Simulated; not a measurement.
# Li2S4Ti2, r2SCAN: a self-consistent calculation at fixed positions

Program: an electronic-structure code (development build), plane waves with its own PAW datasets. The cell is a known structure type with other elements put in, at an estimated volume. It was generated, and needn't be a real material.

## Input

Lengths are in Å, energies in eV and positions fractional. Keys for the starting density, mixing and convergence are left out.

```yaml
crystal:
  lattice:
    - [1.73342022, 3.0023779, 0.0]
    - [5.20026065, -3.0023779, 0.0]
    - [-1.73342022, 1.00079263, 6.37320728]
  atoms:
    - { symbol: Li, position: [0.0, 0.5, 0.5], spin: 0.0 }
    - { symbol: Li, position: [0.5, 0.0, 0.5], spin: 0.0 }
    - { symbol: S, position: [0.0, 0.263, 0.789], spin: 0.0 }
    - { symbol: S, position: [0.5, 0.763, 0.789], spin: 0.0 }
    - { symbol: S, position: [0.0, 0.737, 0.211], spin: 0.0 }
    - { symbol: S, position: [0.5, 0.237, 0.211], spin: 0.0 }
    - { symbol: Ti, position: [0.0, 0.0, 0.0], spin: 1.0 }
    - { symbol: Ti, position: [0.5, 0.5, 0.0], spin: -1.0 }
kpoints:
  mp_grid: { grid: [5, 3, 3], shift: [0.0, 0.5, 0.0] }
magnetization:
  spin_polarized: true
scf:
  occupations: { method: gaussian, width: 0.0455 }
hamiltonian:
  pseudopotentials: { kind: paw }
  xc: r2scan
basis:
  ecutwfc: 500
```

## Result

- Free energy: -9054.8183 eV per cell, -1131.8523 eV per atom (its zero depends on the PAW datasets)
- Energy extrapolated to zero smearing: -9054.8170 eV per cell
- Valence electrons: 54
- k-points at the start of the run: 15
- Spin: collinear
- Total spin moment of the cell: about 2.0 μB

Electrons near each atom are the smooth valence density's integral over a sphere (radii in Å: Li 1.40, S 1.32, Ti 1.40). The spheres may overlap, only waves up to 11 Å⁻¹ are summed, and the values aren't ionic charges. The spin moments are the program's own, from other spheres that don't overlap.

| Atom | Electrons | Spin moment, μB |
|---|---|---|
| Li 1 | 2.49 | 0.00 |
| Li 2 | 2.49 | 0.00 |
| S 3 | 5.55 | 0.00 |
| S 4 | 5.55 | 0.00 |
| S 5 | 5.55 | 0.00 |
| S 6 | 5.55 | 0.00 |
| Ti 7 | 11.16 | 0.71 |
| Ti 8 | 11.16 | 0.71 |

Long-wave Fourier components of the smooth valence density, as the integral over the cell of the density times exp(-iG·r), in electrons:

| h k l | d, Å | Re | Im |
|---|---|---|---|
| 0 0 1 | 6.373 | 20.8 | 0.00 |
| 0 0 2 | 3.187 | 8.40 | 0.00 |
| 1 1 0 | 2.966 | 9.97 | 0.00 |
| 1 -1 0 | 2.966 | 9.97 | 0.00 |
| 0 2 -1 | 2.966 | 9.98 | 0.00 |
| 1 1 -1 | 2.864 | 7.79 | 0.00 |
| 1 -1 1 | 2.864 | 7.79 | 0.00 |
| 0 2 0 | 2.864 | 7.80 | 0.00 |
| 1 -1 -1 | 2.542 | 23.0 | 0.00 |
| 1 1 1 | 2.542 | 23.0 | 0.00 |
| 0 2 -2 | 2.542 | 23.0 | 0.00 |
| 1 -1 2 | 2.361 | 5.94 | 0.00 |
| 1 1 -2 | 2.361 | 5.94 | 0.00 |
| 0 2 1 | 2.361 | 5.97 | 0.00 |

This state isn't known to be the ground state.
